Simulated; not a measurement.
# Na2Pd, LDA: a self-consistent calculation at fixed positions

Program: an electronic-structure code (development build), plane waves with its own PAW datasets. The cell is a known structure type with other elements put in, at an estimated volume. It was generated, and needn't be a real material.

## Input

Lengths are in Å, energies in eV and positions fractional. Keys for the starting density, mixing and convergence are left out.

```yaml
crystal:
  lattice:
    - [0.0, 3.395598, 0.0]
    - [3.395598, 0.0, 0.0]
    - [1.697799, 1.697799, -5.967202]
  atoms:
    - { symbol: Na, position: [0.34, 0.34, 0.32] }
    - { symbol: Na, position: [0.66, 0.66, 0.68] }
    - { symbol: Pd, position: [0.0, 0.0, 0.0] }
kpoints:
  mp_grid: { grid: [6, 6, 3], shift: [0.0, 0.0, 0.0] }
magnetization:
  spin_polarized: false
scf:
  occupations: { method: fermi_dirac, width: 0.0316 }
  lower_state_search: "off"
hamiltonian:
  pseudopotentials: { kind: paw }
  xc: lda
basis:
  ecutwfc: 420
```

## Result

- Free energy: -9777.3051 eV per cell, -3259.1017 eV per atom (its zero depends on the PAW datasets)
- Energy extrapolated to zero smearing: -9777.3043 eV per cell
- Valence electrons: 36
- k-points at the start of the run: 34
- Spin: not polarised

Electrons near each atom are the smooth valence density's integral over a sphere (radii in Å: Na 1.40, Pd 1.40). The spheres may overlap, only waves up to 11 Å⁻¹ are summed, and the values aren't ionic charges.

| Atom | Electrons |
|---|---|
| Na 1 | 8.34 |
| Na 2 | 8.34 |
| Pd 3 | 17.03 |

Long-wave Fourier components of the smooth valence density, as its integral over the cell times exp(-iG·r), in electrons:

| h k l | d, Å | Re | Im |
|---|---|---|---|
| 0 0 1 | 5.967 | 9.30 | 0.00 |
| 0 1 0 | 3.266 | 5.06 | 0.00 |
| 0 1 1 | 3.266 | 5.06 | 0.00 |
| 1 0 0 | 3.266 | 5.06 | 0.00 |
| 1 0 1 | 3.266 | 5.06 | 0.00 |
| 0 0 2 | 2.984 | 3.06 | 0.00 |
| 0 1 2 | 2.583 | 22.5 | 0.00 |
| 0 1 -1 | 2.583 | 22.5 | 0.00 |
| 1 0 2 | 2.583 | 22.5 | 0.00 |
| 1 0 -1 | 2.583 | 22.5 | 0.00 |
| 1 1 1 | 2.401 | 21.4 | 0.00 |
| 1 -1 0 | 2.401 | 21.4 | 0.00 |
| 1 1 0 | 2.228 | 3.72 | 0.00 |
| 1 1 2 | 2.228 | 3.73 | 0.00 |

This state isn't known to be the ground state.
